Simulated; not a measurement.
# YAg, r2SCAN: a self-consistent calculation at fixed positions

Program: an electronic-structure code (development build), plane waves with its own PAW datasets. The cell is a known structure type with other elements put in, at an estimated volume. It was generated, and needn't be a real material.

## Input

Lengths are in Å, energies in eV and positions fractional. Keys for the starting density, mixing and convergence are left out.

```yaml
crystal:
  lattice:
    - [3.712346, 0.0, 0.0]
    - [0.0, 3.712346, 0.0]
    - [0.0, 0.0, 3.712346]
  atoms:
    - { symbol: "Y", position: [0.0, 0.0, 0.0] }
    - { symbol: Ag, position: [0.5, 0.5, 0.5] }
kpoints:
  mp_grid: { grid: [5, 5, 5], shift: [0.5, 0.5, 0.5] }
magnetization:
  spin_polarized: false
scf:
  occupations: { method: fermi_dirac }
  lower_state_search: "off"
hamiltonian:
  pseudopotentials: { kind: paw }
  xc: r2scan
basis:
  ecutwfc: 500
```

## Result

- Free energy: -11464.2510 eV per cell, -5732.1255 eV per atom (its zero depends on the PAW datasets)
- Energy extrapolated to zero smearing: -11464.2147 eV per cell
- Valence electrons: 30
- k-points at the start of the run: 10
- Spin: not polarised

Electrons near each atom are the smooth valence density's integral over a sphere (radii in Å: Y 1.40, Ag 1.40). The spheres may overlap, only waves up to 11 Å⁻¹ are summed, and the values aren't ionic charges.

| Atom | Electrons |
|---|---|
| Y 1 | 8.73 |
| Ag 2 | 18.09 |

Long-wave Fourier components of the smooth valence density, as its integral over the cell times exp(-iG·r), in electrons:

| h k l | d, Å | Re | Im |
|---|---|---|---|
| 0 0 1 | 3.712 | -8.06 | 0.00 |
| 0 1 0 | 3.712 | -8.06 | 0.00 |
| 1 0 0 | 3.712 | -8.06 | 0.00 |
| 0 1 1 | 2.625 | 15.7 | 0.00 |
| 0 1 -1 | 2.625 | 15.7 | 0.00 |
| 1 0 1 | 2.625 | 15.7 | 0.00 |
| 1 0 -1 | 2.625 | 15.7 | 0.00 |
| 1 1 0 | 2.625 | 15.7 | 0.00 |
| 1 -1 0 | 2.625 | 15.7 | 0.00 |
| 1 1 1 | 2.143 | -5.72 | 0.00 |
| 1 1 -1 | 2.143 | -5.72 | 0.00 |
| 1 -1 1 | 2.143 | -5.72 | 0.00 |
| 1 -1 -1 | 2.143 | -5.72 | 0.00 |
| 0 0 2 | 1.856 | 9.87 | 0.00 |

This state isn't known to be the ground state.
